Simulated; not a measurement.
# Ga4Mn2Co2, PBE: a self-consistent calculation at fixed positions

Program: an electronic-structure code (development build), plane waves with its own PAW datasets. The cell is disordered. It was generated, and needn't be a real material.

## Input

Lengths are in Å, energies in eV and positions fractional. Keys for the starting density, mixing and convergence are left out.

```yaml
crystal:
  lattice:
    - [4.51196, 0.0188, 0.597302]
    - [0.342821, 4.834534, 0.02711]
    - [-0.680575, 0.259452, 5.031634]
  atoms:
    - { symbol: Ga, position: [0.390036, 0.302648, 0.953574] }
    - { symbol: Ga, position: [0.314004, 0.924587, 0.254971] }
    - { symbol: Ga, position: [0.887271, 0.190124, 0.088206] }
    - { symbol: Ga, position: [0.073773, 0.089811, 0.663746] }
    - { symbol: Mn, position: [0.986075, 0.676403, 0.960507] }
    - { symbol: Mn, position: [0.013587, 0.568256, 0.464049] }
    - { symbol: Co, position: [0.586293, 0.932594, 0.685657] }
    - { symbol: Co, position: [0.532266, 0.357091, 0.404499] }
kpoints:
  mp_grid: { grid: [4, 4, 4], shift: [0.0, 0.0, 0.5] }
magnetization:
  spin_polarized: false
scf:
  occupations: { method: fermi_dirac }
  lower_state_search: "off"
hamiltonian:
  pseudopotentials: { kind: paw }
  xc: pbe
basis:
  ecutwfc: 420
```

## Result

- Free energy: -33177.5886 eV per cell, -4147.1986 eV per atom (its zero depends on the PAW datasets)
- Energy extrapolated to zero smearing: -33177.3758 eV per cell
- Valence electrons: 116
- k-points at the start of the run: 32
- Spin: not polarised

Electrons near each atom are the smooth valence density's integral over a sphere (radii in Å: Ga 1.40, Mn 1.40, Co 1.39). The spheres may overlap, only waves up to 11 Å⁻¹ are summed, and the values aren't ionic charges.

| Atom | Electrons |
|---|---|
| Ga 1 | 12.51 |
| Ga 2 | 12.42 |
| Ga 3 | 12.57 |
| Ga 4 | 12.58 |
| Mn 5 | 14.65 |
| Mn 6 | 14.53 |
| Co 7 | 16.73 |
| Co 8 | 16.70 |

Long-wave Fourier components of the smooth valence density, as its integral over the cell times exp(-iG·r), in electrons:

| h k l | d, Å | Re | Im |
|---|---|---|---|
| 0 0 1 | 5.078 | -4.41 | 1.41 |
| 0 1 0 | 4.828 | 6.55 | -10.3 |
| 1 0 0 | 4.538 | 3.38 | -4.05 |
| 0 1 1 | 3.585 | -3.04 | 10.6 |
| 1 1 0 | 3.438 | -7.80 | 11.9 |
| 0 1 -1 | 3.419 | 8.30 | -14.9 |
| 1 0 -1 | 3.394 | 15.4 | -3.45 |
| 1 0 1 | 3.374 | 4.66 | 1.15 |
| 1 -1 0 | 3.189 | -8.63 | -15.7 |
| 1 1 1 | 2.886 | -2.98 | -12.7 |
| 1 1 -1 | 2.809 | 6.44 | 22.4 |
| 1 -1 -1 | 2.745 | 18.5 | -7.72 |
| 1 -1 1 | 2.659 | -9.99 | 10.8 |
| 0 0 2 | 2.539 | 11.1 | 1.24 |

This state isn't known to be the ground state.
